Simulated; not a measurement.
# PtCl4K2, PBE: a self-consistent calculation at fixed positions

Program: an electronic-structure code (development build), plane waves with its own PAW datasets. The system is an isolated atom, molecule or cluster in a periodic box.

## Input

Lengths are in Å, energies in eV and positions fractional. Keys for the starting density, mixing and convergence are left out.

```yaml
crystal:
  lattice:
    - [15.952718, 0.0, 0.0]
    - [0.0, 14.094864, 0.0]
    - [0.0, 0.0, 16.297466]
  atoms:
    - { symbol: Pt, position: [0.560281709, 0.499066744, 0.480273003] }
    - { symbol: Cl, position: [0.653565388, 0.392098401, 0.451390899] }
    - { symbol: Cl, position: [0.566078186, 0.457159998, 0.610249533] }
    - { symbol: Cl, position: [0.552688218, 0.539726242, 0.355176241] }
    - { symbol: Cl, position: [0.467671993, 0.607901599, 0.512209101] }
    - { symbol: K, position: [0.346434612, 0.579443543, 0.339106317] }
    - { symbol: K, position: [0.364372367, 0.477866342, 0.660893683] }
kpoints:
  mp_grid: { grid: [1, 1, 1], shift: [0.0, 0.0, 0.0] }
magnetization:
  spin_polarized: false
scf:
  occupations: { method: cold, width: 0.019 }
  lower_state_search: "off"
hamiltonian:
  pseudopotentials: { kind: paw }
  xc: pbe
basis:
  ecutwfc: 420
```

## Result

- Free energy: -19921.2823 eV per cell, -2845.8975 eV per atom (its zero depends on the PAW datasets)
- Energy extrapolated to zero smearing: -19921.2823 eV per cell
- Valence electrons: 64
- k-points at the start of the run: 1
- Spin: not polarised

Electrons near each atom are the smooth valence density's integral over a sphere (radii in Å: Pt 1.40, Cl 1.28, K 1.40). The spheres may overlap, only waves up to 11 Å⁻¹ are summed, and the values aren't ionic charges.

| Atom | Electrons |
|---|---|
| Pt 1 | 17.60 |
| Cl 2 | 6.35 |
| Cl 3 | 6.34 |
| Cl 4 | 6.42 |
| Cl 5 | 6.35 |
| K 6 | 7.76 |
| K 7 | 7.76 |

Long-wave Fourier components of the smooth valence density, as its integral over the cell times exp(-iG·r), in electrons:

| h k l | d, Å | Re | Im |
|---|---|---|---|
| 0 0 1 | 16.297 | -50.1 | -4.85 |
| 1 0 0 | 15.953 | -50.8 | 3.36 |
| 0 1 0 | 14.095 | -57.4 | 2.52 |
| 1 0 1 | 11.400 | 42.8 | -3.99 |
| 1 0 -1 | 11.400 | 38.6 | -10.4 |
| 0 1 1 | 10.661 | 49.6 | 2.42 |
| 0 1 -1 | 10.661 | 39.7 | -4.78 |
| 1 1 0 | 10.563 | 52.8 | -5.94 |
| 1 -1 0 | 10.563 | 38.9 | 0.19 |
| 1 1 1 | 8.864 | -48.2 | 2.72 |
| 1 1 -1 | 8.864 | -36.3 | 14.4 |
| 1 -1 1 | 8.864 | -29.6 | 4.99 |
| 1 -1 -1 | 8.864 | -32.3 | 3.32 |
| 0 0 2 | 8.149 | 21.0 | 6.71 |

This state isn't known to be the ground state.
